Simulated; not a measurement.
# Br8W2Co2, a composed functional +U: a self-consistent calculation at fixed positions

Program: an electronic-structure code (development build), plane waves with its own PAW datasets. The cell is a known structure type with other elements put in, then strained and with its atoms displaced. It was generated, and needn't be a real material.

## Input

Lengths are in Å, energies in eV and positions fractional. Keys for the starting density, mixing and convergence are left out.

```yaml
crystal:
  lattice:
    - [6.408579, 0.06678, 0.001327]
    - [0.08133, 7.810056, -0.136345]
    - [0.001407, -0.118705, 6.865587]
  atoms:
    - { symbol: Br, position: [0.269101, 0.392118, 0.403241] }
    - { symbol: Br, position: [0.728312, 0.388972, 0.106865] }
    - { symbol: Br, position: [0.752965, 0.627022, 0.614457] }
    - { symbol: Br, position: [0.249926, 0.60901, 0.897113] }
    - { symbol: W, position: [0.985681, 0.172171, 0.252426] }
    - { symbol: W, position: [0.002465, 0.819413, 0.751789] }
    - { symbol: Br, position: [0.221066, 0.122564, 0.937534] }
    - { symbol: Br, position: [0.807149, 0.111825, 0.59182] }
    - { symbol: Br, position: [0.792183, 0.892342, 0.064149] }
    - { symbol: Br, position: [0.232908, 0.895378, 0.429792] }
    - { symbol: Co, position: [0.490836, 0.683472, 0.249052] }
    - { symbol: Co, position: [0.489454, 0.337728, 0.748701] }
kpoints:
  mp_grid: { grid: [3, 3, 3], shift: [0.0, 0.5, 0.0] }
magnetization:
  spin_polarized: false
scf:
  occupations: { method: fermi_dirac }
  lower_state_search: "off"
hamiltonian:
  pseudopotentials: { kind: paw }
  xc:
    exchange: { pbe: { weight: 1.0, kappa: 0.755, mu: 0.2341 } }
    correlation: lyp
  hubbard:
    projectors: all-electron-ortho-atomic
    sites: [{ species: Co, l: d, u: 6.23, j: 0.62 }]
basis:
  ecutwfc: 420
```

## Result

- Free energy: -53356.2687 eV per cell, -4446.3557 eV per atom (its zero depends on the PAW datasets)
- Energy extrapolated to zero smearing: -53355.9960 eV per cell
- Valence electrons: 118
- k-points at the start of the run: 14
- Spin: not polarised

Electrons near each atom are the smooth valence density's integral over a sphere (radii in Å: Br 1.40, W 1.40, Co 1.39). The spheres may overlap, only waves up to 11 Å⁻¹ are summed, and the values aren't ionic charges.

| Atom | Electrons |
|---|---|
| Br 1 | 6.03 |
| Br 2 | 6.06 |
| Br 3 | 6.13 |
| Br 4 | 6.11 |
| W 5 | 12.05 |
| W 6 | 12.23 |
| Br 7 | 6.06 |
| Br 8 | 6.09 |
| Br 9 | 6.09 |
| Br 10 | 6.08 |
| Co 11 | 15.95 |
| Co 12 | 15.94 |

Eigenvalues of the Hubbard occupation matrices (for one spin):

- Co 11 3d: 0.09 0.94 0.98 0.99 0.99
- Co 12 3d: 0.09 0.92 0.98 0.99 0.99

Long-wave Fourier components of the smooth valence density, as its integral over the cell times exp(-iG·r), in electrons:

| h k l | d, Å | Re | Im |
|---|---|---|---|
| 0 1 0 | 7.805 | -3.71 | 1.09 |
| 0 0 1 | 6.862 | 0.55 | 1.01 |
| 1 0 0 | 6.407 | -3.88 | -1.57 |
| 0 1 -1 | 5.245 | -4.70 | 1.98 |
| 0 1 1 | 5.067 | 4.68 | -2.13 |
| 1 1 0 | 5.004 | 27.8 | 1.24 |
| 1 -1 0 | 4.903 | 27.3 | 1.95 |
| 1 0 1 | 4.686 | 0.27 | 2.06 |
| 1 0 -1 | 4.681 | -0.29 | -0.77 |
| 1 1 -1 | 4.085 | 40.2 | 2.53 |
| 1 -1 1 | 4.032 | 40.4 | 3.07 |
| 1 1 1 | 4.002 | -41.2 | -0.59 |
| 1 -1 -1 | 3.947 | -38.5 | -4.07 |
| 0 2 0 | 3.903 | -21.9 | 1.29 |

A later search on this cell and these settings reached a state 2.8 meV per atom lower, so the state above isn't the ground state.
